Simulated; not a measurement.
# Bi4Er4, PBE: a self-consistent calculation at fixed positions

Program: an electronic-structure code (development build), plane waves with its own PAW datasets. The cell is strained, with displaced atoms. It was generated, and needn't be a real material.

## Input

Lengths are in Å, energies in eV and positions fractional. Keys for the starting density, mixing and convergence are left out.

```yaml
crystal:
  lattice:
    - [-3.004336, 6.135746, 3.056229]
    - [3.038726, -3.035348, 6.081798]
    - [3.035316, 3.073078, 0.02057]
  atoms:
    - { symbol: Bi, position: [0.983311, 0.965628, 0.02137] }
    - { symbol: Bi, position: [0.975889, 0.496354, 0.53044] }
    - { symbol: Bi, position: [0.501228, 0.739098, 0.799666] }
    - { symbol: Bi, position: [0.493836, 0.291789, 0.278338] }
    - { symbol: Er, position: [0.260868, 0.35827, 0.840407] }
    - { symbol: Er, position: [0.260601, 0.895459, 0.403896] }
    - { symbol: Er, position: [0.748084, 0.116247, 0.668096] }
    - { symbol: Er, position: [0.759734, 0.609512, 0.100433] }
kpoints:
  mp_grid: { grid: [3, 3, 5], shift: [0.5, 0.5, 0.5] }
magnetization:
  spin_polarized: false
scf:
  occupations: { method: fermi_dirac }
  lower_state_search: "off"
hamiltonian:
  pseudopotentials: { kind: paw }
  xc: pbe
basis:
  ecutwfc: 420
```

## Result

- Free energy: -97934.2487 eV per cell, -12241.7811 eV per atom (its zero depends on the PAW datasets)
- Energy extrapolated to zero smearing: -97933.1762 eV per cell
- Valence electrons: 148
- k-points at the start of the run: 23
- Spin: not polarised

Electrons near each atom are the smooth valence density's integral over a sphere (radii in Å: Bi 1.40, Er 1.40). The spheres may overlap, only waves up to 11 Å⁻¹ are summed, and the values aren't ionic charges.

| Atom | Electrons |
|---|---|
| Bi 1 | 13.13 |
| Bi 2 | 13.11 |
| Bi 3 | 13.08 |
| Bi 4 | 13.23 |
| Er 5 | 20.11 |
| Er 6 | 20.01 |
| Er 7 | 20.01 |
| Er 8 | 20.25 |

Long-wave Fourier components of the smooth valence density, as its integral over the cell times exp(-iG·r), in electrons:

| h k l | d, Å | Re | Im |
|---|---|---|---|
| 0 1 0 | 7.333 | -1.98 | -1.02 |
| 1 0 0 | 7.025 | -1.91 | 3.04 |
| 1 -1 0 | 5.577 | 5.93 | -7.17 |
| 1 1 0 | 4.685 | -0.82 | -1.00 |
| 1 0 1 | 4.146 | -0.67 | 9.76 |
| 0 0 1 | 4.110 | 2.02 | 9.81 |
| 1 -1 1 | 3.686 | -3.42 | 0.15 |
| 0 1 1 | 3.671 | 0.64 | 6.39 |
| 0 2 0 | 3.667 | 6.18 | 7.52 |
| 1 1 1 | 3.538 | -25.6 | -2.35 |
| 2 0 0 | 3.512 | -26.9 | 11.2 |
| 1 -2 0 | 3.509 | -27.2 | 8.61 |
| 0 1 -1 | 3.506 | -27.1 | 4.58 |
| 2 -1 0 | 3.405 | -4.53 | -7.65 |

This state isn't known to be the ground state.
